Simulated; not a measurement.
# O6B2Al2, r2SCAN: a self-consistent calculation at fixed positions

Program: an electronic-structure code (development build), plane waves with its own PAW datasets. The cell is a known structure type with other elements put in, at an estimated volume. It was generated, and needn't be a real material.

## Input

Lengths are in Å, energies in eV and positions fractional. Keys for the starting density, mixing and convergence are left out.

```yaml
crystal:
  lattice:
    - [4.535533, 0.0, 0.0]
    - [-2.267767, 3.927888, 0.0]
    - [-2.267767, 1.309296, 4.859678]
  atoms:
    - { symbol: O, position: [0.96038, 0.75, 0.75] }
    - { symbol: O, position: [0.25, 0.46038, 0.75] }
    - { symbol: O, position: [0.53962, 0.03962, 0.75] }
    - { symbol: O, position: [0.03962, 0.25, 0.25] }
    - { symbol: O, position: [0.75, 0.53962, 0.25] }
    - { symbol: O, position: [0.46038, 0.96038, 0.25] }
    - { symbol: B, position: [0.25, 0.75, 0.75] }
    - { symbol: B, position: [0.75, 0.25, 0.25] }
    - { symbol: Al, position: [0.0, 0.0, 0.0] }
    - { symbol: Al, position: [0.5, 0.5, 0.5] }
kpoints:
  mp_grid: { grid: [5, 5, 4], shift: [0.0, 0.0, 0.0] }
magnetization:
  spin_polarized: false
scf:
  occupations: { method: tetrahedron }
  lower_state_search: "off"
hamiltonian:
  pseudopotentials: { kind: paw }
  xc: r2scan
basis:
  ecutwfc: 500
```

## Result

- Free energy: -4818.0033 eV per cell, -481.8003 eV per atom (its zero depends on the PAW datasets)
- Valence electrons: 48
- k-points at the start of the run: 33
- Spin: not polarised

Electrons near each atom are the smooth valence density's integral over a sphere (radii in Å: O 0.95, B 1.15, Al 1.40). The spheres may overlap, only waves up to 11 Å⁻¹ are summed, and the values aren't ionic charges.

| Atom | Electrons |
|---|---|
| O 1 | 6.02 |
| O 2 | 6.02 |
| O 3 | 6.02 |
| O 4 | 6.02 |
| O 5 | 6.02 |
| O 6 | 6.02 |
| B 7 | 6.21 |
| B 8 | 6.21 |
| Al 9 | 2.63 |
| Al 10 | 2.63 |

Long-wave Fourier components of the smooth valence density, as its integral over the cell times exp(-iG·r), in electrons:

| h k l | d, Å | Re | Im |
|---|---|---|---|
| 0 1 1 | 3.458 | -6.52 | 0.00 |
| 1 0 -1 | 3.458 | -6.52 | 0.00 |
| 1 -1 0 | 3.458 | -6.52 | 0.00 |
| 0 1 -1 | 2.672 | 6.49 | 0.00 |
| 1 0 1 | 2.672 | 6.49 | 0.00 |
| 1 -1 -2 | 2.672 | 6.49 | 0.00 |
| 0 0 2 | 2.430 | -24.9 | 0.00 |
| 2 -1 -1 | 2.268 | -8.60 | 0.00 |
| 1 1 0 | 2.268 | -8.60 | 0.00 |
| 1 -2 -1 | 2.268 | -8.60 | 0.00 |
| 1 1 1 | 2.055 | -15.5 | 0.00 |
| 1 1 -1 | 2.055 | 15.5 | 0.00 |
| 1 -2 0 | 2.055 | -15.5 | 0.00 |
| 1 -2 -2 | 2.055 | 15.5 | 0.00 |

This state isn't known to be the ground state.
